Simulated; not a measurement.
# Cs4F8O2Te2, a composed functional: a self-consistent calculation at fixed positions

Program: an electronic-structure code (development build), plane waves with its own PAW datasets. The cell is strained, with displaced atoms. It was generated, and needn't be a real material.

## Input

Lengths are in Å, energies in eV and positions fractional. Keys for the starting density, mixing and convergence are left out.

```yaml
crystal:
  lattice:
    - [6.681882, 0.038313, 0.001031]
    - [3.29905, -7.219854, 0.100779]
    - [-0.001105, 0.098219, -7.111678]
  atoms:
    - { symbol: Cs, position: [0.566722, 0.870812, 0.746407] }
    - { symbol: Cs, position: [0.435913, 0.124794, 0.254705] }
    - { symbol: F, position: [0.113247, 0.214808, 0.955216] }
    - { symbol: F, position: [0.892414, 0.782279, 0.450047] }
    - { symbol: F, position: [0.327557, 0.794998, 0.053523] }
    - { symbol: F, position: [0.66904, 0.212334, 0.541172] }
    - { symbol: F, position: [0.896675, 0.783752, 0.054955] }
    - { symbol: F, position: [0.115702, 0.209838, 0.550752] }
    - { symbol: F, position: [0.663021, 0.219326, 0.947703] }
    - { symbol: F, position: [0.329109, 0.788884, 0.452232] }
    - { symbol: Cs, position: [0.246649, 0.512198, 0.753236] }
    - { symbol: Cs, position: [0.761311, 0.484046, 0.248217] }
    - { symbol: O, position: [0.774588, 0.449641, 0.74394] }
    - { symbol: O, position: [0.226372, 0.545421, 0.245285] }
    - { symbol: Te, position: [0.891792, 0.216914, 0.748195] }
    - { symbol: Te, position: [0.116128, 0.783905, 0.251525] }
kpoints:
  mp_grid: { grid: [3, 3, 3], shift: [0.0, 0.5, 0.0] }
magnetization:
  spin_polarized: false
scf:
  occupations: { method: fermi_dirac }
  lower_state_search: "off"
hamiltonian:
  pseudopotentials: { kind: paw }
  xc:
    exchange: { pbe: { weight: 1.0, kappa: 0.831, mu: 0.2416 } }
    correlation: { pbe: { weight: 1.0, beta: 0.0386 } }
basis:
  ecutwfc: 420
```

## Result

- Free energy: -44512.3449 eV per cell, -2782.0216 eV per atom (its zero depends on the PAW datasets)
- Energy extrapolated to zero smearing: -44512.3449 eV per cell
- Valence electrons: 136
- k-points at the start of the run: 14
- Spin: not polarised

Electrons near each atom are the smooth valence density's integral over a sphere (radii in Å: Cs 1.40, F 0.96, O 0.95, Te 1.40). The spheres may overlap, only waves up to 11 Å⁻¹ are summed, and the values aren't ionic charges.

| Atom | Electrons |
|---|---|
| Cs 1 | 6.70 |
| Cs 2 | 6.70 |
| F 3 | 6.71 |
| F 4 | 6.72 |
| F 5 | 6.73 |
| F 6 | 6.71 |
| F 7 | 6.73 |
| F 8 | 6.72 |
| F 9 | 6.71 |
| F 10 | 6.73 |
| Cs 11 | 6.69 |
| Cs 12 | 6.69 |
| O 13 | 5.86 |
| O 14 | 5.82 |
| Te 15 | 14.92 |
| Te 16 | 14.91 |

Long-wave Fourier components of the smooth valence density, as its integral over the cell times exp(-iG·r), in electrons:

| h k l | d, Å | Re | Im |
|---|---|---|---|
| 0 1 0 | 7.237 | 2.90 | -0.30 |
| 0 0 1 | 7.110 | -0.70 | -0.74 |
| 1 0 0 | 6.093 | 18.2 | -1.23 |
| 1 1 0 | 6.040 | 18.8 | -0.54 |
| 0 1 -1 | 5.143 | -34.6 | 0.26 |
| 0 1 1 | 5.003 | 33.2 | -0.48 |
| 1 0 1 | 4.652 | -21.5 | -1.00 |
| 1 1 -1 | 4.631 | -20.7 | 0.45 |
| 1 0 -1 | 4.601 | 21.8 | -0.54 |
| 1 1 1 | 4.576 | 20.4 | 0.01 |
| 1 -1 0 | 3.933 | -23.5 | -1.42 |
| 1 2 0 | 3.890 | -21.6 | -0.61 |
| 0 2 0 | 3.618 | -45.3 | 0.94 |
| 0 0 2 | 3.555 | -8.19 | -0.89 |

This state isn't known to be the ground state.
